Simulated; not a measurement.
# Fe2Bi4, r2SCAN: a self-consistent calculation at fixed positions

Program: an electronic-structure code (development build), plane waves with its own PAW datasets. The cell is a known structure type with other elements put in, at an estimated volume. It was generated, and needn't be a real material.

## Input

Lengths are in Å, energies in eV and positions fractional. Keys for the starting density, mixing and convergence are left out.

```yaml
crystal:
  lattice:
    - [-3.1421, 3.1421, 2.687841]
    - [3.1421, -3.1421, 2.687841]
    - [3.1421, 3.1421, -2.687841]
  atoms:
    - { symbol: Fe, position: [0.25, 0.25, 0.0] }
    - { symbol: Fe, position: [0.75, 0.75, 0.0] }
    - { symbol: Bi, position: [0.6529, 0.1529, 0.8058] }
    - { symbol: Bi, position: [0.1529, 0.3471, 0.5] }
    - { symbol: Bi, position: [0.3471, 0.8471, 0.1942] }
    - { symbol: Bi, position: [0.8471, 0.6529, 0.5] }
kpoints:
  mp_grid: { grid: [5, 5, 4], shift: [0.0, 0.0, 0.5] }
magnetization:
  spin_polarized: false
scf:
  occupations: { method: fermi_dirac }
  lower_state_search: "off"
hamiltonian:
  pseudopotentials: { kind: paw }
  xc: r2scan
basis:
  ecutwfc: 500
```

## Result

- Free energy: -58609.3436 eV per cell, -9768.2239 eV per atom (its zero depends on the PAW datasets)
- Energy extrapolated to zero smearing: -58609.2484 eV per cell
- Valence electrons: 92
- k-points at the start of the run: 30
- Spin: not polarised

Electrons near each atom are the smooth valence density's integral over a sphere (radii in Å: Fe 1.40, Bi 1.40). The spheres may overlap, only waves up to 11 Å⁻¹ are summed, and the values aren't ionic charges.

| Atom | Electrons |
|---|---|
| Fe 1 | 15.97 |
| Fe 2 | 15.97 |
| Bi 3 | 13.16 |
| Bi 4 | 13.16 |
| Bi 5 | 13.16 |
| Bi 6 | 13.16 |

Long-wave Fourier components of the smooth valence density, as the integral over the cell of the density times exp(-iG·r), in electrons:

| h k l | d, Å | Re | Im |
|---|---|---|---|
| 0 0 1 | 4.444 | 13.1 | 0.00 |
| 1 -1 0 | 4.444 | 13.1 | 0.00 |
| 1 -1 1 | 3.142 | 12.3 | 0.00 |
| 1 -1 -1 | 3.142 | 12.3 | 0.00 |
| 1 1 -1 | 2.688 | 6.26 | 0.00 |
| 0 1 1 | 2.491 | 19.4 | 0.00 |
| 0 1 -2 | 2.491 | -19.4 | 0.00 |
| 1 0 1 | 2.491 | -19.4 | 0.00 |
| 1 0 -2 | 2.491 | 19.4 | 0.00 |
| 1 -2 0 | 2.491 | -19.4 | 0.00 |
| 1 -2 1 | 2.491 | 19.4 | 0.00 |
| 2 -1 0 | 2.491 | 19.4 | 0.00 |
| 2 -1 -1 | 2.491 | -19.4 | 0.00 |
| 0 2 -1 | 2.300 | -26.5 | 0.00 |

This state isn't known to be the ground state. Spin polarisation was switched off, and a magnetic state may lie much lower.
